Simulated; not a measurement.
# BCl3, r2SCAN: a self-consistent calculation at fixed positions

Program: an electronic-structure code (development build), plane waves with its own PAW datasets. The system is an isolated atom, molecule or cluster in a periodic box.

## Input

Lengths are in Å, energies in eV and positions fractional. Keys for the starting density, mixing and convergence are left out.

```yaml
crystal:
  lattice:
    - [10.351795, 0.0, 0.0]
    - [0.0, 10.372894, 0.0]
    - [0.0, 0.0, 8.603089]
  atoms:
    - { symbol: B, position: [0.506610894, 0.467758772, 0.509744993] }
    - { symbol: Cl, position: [0.522106148, 0.644192866, 0.540036866] }
    - { symbol: Cl, position: [0.356532355, 0.404327658, 0.429002874] }
    - { symbol: Cl, position: [0.643467645, 0.355807134, 0.570997126] }
kpoints:
  mp_grid: { grid: [1, 1, 1], shift: [0.0, 0.0, 0.0] }
magnetization:
  spin_polarized: true
scf:
  occupations: { method: gaussian, width: 0.0833 }
hamiltonian:
  pseudopotentials: { kind: paw }
  xc: r2scan
total_charge: 1
basis:
  ecutwfc: 500
```

## Result

- Free energy: -3402.4497 eV per cell, -850.6124 eV per atom (its zero depends on the PAW datasets)
- Energy extrapolated to zero smearing: -3402.4497 eV per cell
- Valence electrons: 23
- k-points at the start of the run: 1
- Spin: collinear
- Total spin moment of the cell: about 1.0 μB

Electrons near each atom are the smooth valence density's integral over a sphere (radii in Å: B 1.15, Cl 1.28). The spheres may overlap, only waves up to 11 Å⁻¹ are summed, and the values aren't ionic charges. The spin moments are the program's own, from other spheres that don't overlap.

| Atom | Electrons | Spin moment, μB |
|---|---|---|
| B 1 | 2.87 | -0.02 |
| Cl 2 | 6.08 | 0.18 |
| Cl 3 | 6.11 | 0.16 |
| Cl 4 | 6.04 | 0.21 |

Long-wave Fourier components of the smooth valence density, as its integral over the cell times exp(-iG·r), in electrons:

| h k l | d, Å | Re | Im |
|---|---|---|---|
| 0 1 0 | 10.373 | -15.7 | -4.11 |
| 1 0 0 | 10.352 | -16.8 | 0.98 |
| 0 0 1 | 8.603 | -19.7 | 1.69 |
| 1 1 0 | 7.327 | 11.9 | 1.25 |
| 1 -1 0 | 7.327 | 11.0 | -0.55 |
| 0 1 1 | 6.622 | 12.9 | 2.60 |
| 0 1 -1 | 6.622 | 14.0 | 3.69 |
| 1 0 1 | 6.616 | 10.4 | -2.44 |
| 1 0 -1 | 6.616 | 18.6 | 0.71 |
| 1 1 1 | 5.578 | -6.68 | 2.25 |
| 1 1 -1 | 5.578 | -13.7 | -3.75 |
| 1 -1 1 | 5.578 | -7.48 | -1.42 |
| 1 -1 -1 | 5.578 | -11.7 | 1.90 |
| 0 2 0 | 5.186 | 1.38 | 5.74 |

This state isn't known to be the ground state.
